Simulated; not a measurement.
# Ca2Tl2, r2SCAN with spin-orbit coupling: a self-consistent calculation at fixed positions

Program: an electronic-structure code (development build), plane waves with its own PAW datasets. The cell is strained, with displaced atoms. It was generated, and needn't be a real material.

## Input

Lengths are in Å, energies in eV and positions fractional. Keys for the starting density, mixing and convergence are left out.

```yaml
crystal:
  lattice:
    - [3.745159, 0.02198, -3.777437]
    - [3.9e-05, 3.73793, -0.021941]
    - [3.808777, -0.021901, 3.841055]
  atoms:
    - { symbol: Ca, position: [0.007073, 0.998538, 0.970433] }
    - { symbol: Ca, position: [0.514341, 0.016662, 0.474834] }
    - { symbol: Tl, position: [0.01194, 0.54181, 0.488651] }
    - { symbol: Tl, position: [0.47264, 0.489934, 0.009351] }
kpoints:
  mp_grid: { grid: [4, 5, 4], shift: [0.0, 0.0, 0.0] }
magnetization:
  noncollinear: true
  spin_orbit: true
scf:
  occupations: { method: fermi_dirac }
hamiltonian:
  pseudopotentials: { kind: paw_fr }
  xc: r2scan
basis:
  ecutwfc: 500
```

## Result

- Free energy: -26495.6966 eV per cell, -6623.9241 eV per atom (its zero depends on the PAW datasets)
- Energy extrapolated to zero smearing: -26495.6551 eV per cell
- Valence electrons: 46
- k-points at the start of the run: 42
- Spin: spinor wavefunctions, with every site's spin moment under 0.01 μB

Electrons near each atom are the smooth valence density's integral over a sphere (radii in Å: Ca 1.40, Tl 1.40). The spheres may overlap, only waves up to 11 Å⁻¹ are summed, and the values aren't ionic charges.

| Atom | Electrons |
|---|---|
| Ca 1 | 8.44 |
| Ca 2 | 8.44 |
| Tl 3 | 11.43 |
| Tl 4 | 11.44 |

Long-wave Fourier components of the smooth valence density, as the integral over the cell of the density times exp(-iG·r), in electrons:

| h k l | d, Å | Re | Im |
|---|---|---|---|
| 0 0 1 | 5.409 | -0.03 | -1.16 |
| 1 0 0 | 5.319 | 0.15 | -2.22 |
| 1 0 -1 | 3.809 | -4.12 | -3.88 |
| 1 0 1 | 3.777 | -4.04 | 0.44 |
| 0 1 0 | 3.738 | -3.75 | 1.06 |
| 0 1 -1 | 3.087 | -0.23 | -2.73 |
| 1 1 0 | 3.070 | 0.31 | 4.90 |
| 0 1 1 | 3.063 | -0.23 | -0.61 |
| 1 -1 0 | 3.046 | 0.08 | -0.96 |
| 0 0 2 | 2.704 | 21.6 | 3.57 |
| 1 1 -1 | 2.683 | 21.0 | -3.49 |
| 2 0 0 | 2.659 | 21.4 | -0.22 |
| 1 1 1 | 2.657 | 21.5 | 0.04 |
| 1 -1 1 | 2.656 | 21.6 | 3.34 |

This state isn't known to be the ground state.
